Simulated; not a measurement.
# AuZn2Mn, r2SCAN0: a self-consistent calculation at fixed positions

Program: an electronic-structure code (development build), plane waves with its own PAW datasets. The cell is a known structure type with other elements put in, at an estimated volume. It was generated, and needn't be a real material.

## Input

Lengths are in Å, energies in eV and positions fractional. Keys for the starting density, mixing and convergence are left out.

```yaml
crystal:
  lattice:
    - [0.0, 3.037212, 3.037212]
    - [3.037212, 0.0, 3.037212]
    - [3.037212, 3.037212, 0.0]
  atoms:
    - { symbol: Au, position: [0.0, 0.0, 0.0], spin: 0.0 }
    - { symbol: Zn, position: [0.25, 0.25, 0.25], spin: 0.0 }
    - { symbol: Zn, position: [0.75, 0.75, 0.75], spin: 0.0 }
    - { symbol: Mn, position: [0.5, 0.5, 0.5], spin: 4.5 }
kpoints:
  mp_grid: { grid: [3, 3, 3], shift: [0, 0, 0] }
magnetization:
  spin_polarized: true
scf:
  occupations: { method: methfessel_paxton, width: 0.104 }
hamiltonian:
  pseudopotentials: { kind: paw }
  xc: r2scan0
basis:
  ecutwfc: 500
```

## Result

The hybrid ran on the mesh above. Its free energy and density were then corrected to a 5×5×5 mesh, by adding the change that an r2SCAN run showed between the two meshes.

- Free energy: -23712.3717 eV per cell, -5928.0929 eV per atom (its zero depends on the PAW datasets)
- Valence electrons: 58
- Spin: collinear
- Total spin moment of the cell: about 4.5 μB

Electrons near each atom are the smooth valence density's integral over a sphere (radii in Å: Au 1.40, Zn 1.40, Mn 1.40). The spheres may overlap, only waves up to 11 Å⁻¹ are summed, and the values aren't ionic charges. The spin moments are the program's own, from other spheres that don't overlap.

| Atom | Electrons | Spin moment, μB |
|---|---|---|
| Au 1 | 18.22 | 0.11 |
| Zn 2 | 11.58 | 0.00 |
| Zn 3 | 11.58 | 0.00 |
| Mn 4 | 14.25 | 4.31 |

Long-wave Fourier components of the smooth valence density, as its integral over the cell times exp(-iG·r), in electrons:

| h k l | d, Å | Re | Im |
|---|---|---|---|
| 0 0 1 | 3.507 | 2.03 | 0.00 |
| 0 1 0 | 3.507 | 2.01 | 0.00 |
| 1 0 0 | 3.507 | 2.01 | 0.00 |
| 1 1 1 | 3.507 | 2.03 | 0.00 |
| 0 1 1 | 3.037 | 5.20 | 0.00 |
| 1 0 1 | 3.037 | 5.20 | 0.00 |
| 1 1 0 | 3.037 | 5.19 | 0.00 |
| 0 1 -1 | 2.148 | 29.4 | 0.00 |
| 1 0 -1 | 2.148 | 29.4 | 0.00 |
| 1 1 2 | 2.148 | 29.4 | 0.00 |
| 1 -1 0 | 2.148 | 29.4 | 0.00 |
| 1 2 1 | 2.148 | 29.4 | 0.00 |
| 2 1 1 | 2.148 | 29.4 | 0.00 |
| 1 1 -1 | 1.831 | -0.95 | 0.00 |

This state isn't known to be the ground state.
